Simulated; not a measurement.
# Al2LuGe2, PBEsol: a self-consistent calculation at fixed positions

Program: an electronic-structure code (development build), plane waves with its own PAW datasets. The cell is strained, with displaced atoms. It was generated, and needn't be a real material.

## Input

Lengths are in Å, energies in eV and positions fractional. Keys for the starting density, mixing and convergence are left out.

```yaml
crystal:
  lattice:
    - [4.14008, 0.000841, 0.019492]
    - [-2.069312, 3.505929, 0.036224]
    - [0.030995, 0.084407, 6.686752]
  atoms:
    - { symbol: Al, position: [0.288765, 0.635374, 0.64385] }
    - { symbol: Al, position: [0.686454, 0.311307, 0.367187] }
    - { symbol: Lu, position: [0.996208, 0.013219, 0.983305] }
    - { symbol: Ge, position: [0.287017, 0.608601, 0.235355] }
    - { symbol: Ge, position: [0.642427, 0.369449, 0.747313] }
kpoints:
  mp_grid: { grid: [5, 5, 3], shift: [0.0, 0.0, 0.0] }
magnetization:
  spin_polarized: false
scf:
  occupations: { method: cold, width: 0.0186 }
  lower_state_search: "off"
hamiltonian:
  pseudopotentials: { kind: paw }
  xc: pbesol
basis:
  ecutwfc: 420
```

## Result

- Free energy: -24168.7762 eV per cell, -4833.7552 eV per atom (its zero depends on the PAW datasets)
- Energy extrapolated to zero smearing: -24168.7760 eV per cell
- Valence electrons: 59
- k-points at the start of the run: 38
- Spin: not polarised

Electrons near each atom are the smooth valence density's integral over a sphere (radii in Å: Al 1.40, Lu 1.40, Ge 1.40). The spheres may overlap, only waves up to 11 Å⁻¹ are summed, and the values aren't ionic charges.

| Atom | Electrons |
|---|---|
| Al 1 | 2.26 |
| Al 2 | 2.20 |
| Lu 3 | 22.94 |
| Ge 4 | 13.27 |
| Ge 5 | 13.39 |

Long-wave Fourier components of the smooth valence density, as its integral over the cell times exp(-iG·r), in electrons:

| h k l | d, Å | Re | Im |
|---|---|---|---|
| 0 0 1 | 6.685 | 20.8 | 2.53 |
| 1 0 0 | 3.565 | 9.15 | -1.68 |
| 1 -1 0 | 3.564 | 11.4 | 1.16 |
| 0 1 0 | 3.506 | 2.26 | -2.78 |
| 0 0 2 | 3.342 | -2.95 | 1.58 |
| 1 0 1 | 3.174 | 1.01 | -2.72 |
| 1 -1 -1 | 3.152 | -0.42 | -1.94 |
| 1 -1 1 | 3.139 | 35.5 | 7.64 |
| 0 1 1 | 3.138 | 30.2 | 1.92 |
| 1 0 -1 | 3.119 | 34.1 | 1.42 |
| 0 1 -1 | 3.072 | 4.15 | -3.24 |
| 1 0 2 | 2.465 | 20.5 | 5.58 |
| 0 1 2 | 2.451 | 28.1 | 4.30 |
| 1 -1 -2 | 2.444 | 18.5 | -1.36 |

This state isn't known to be the ground state.
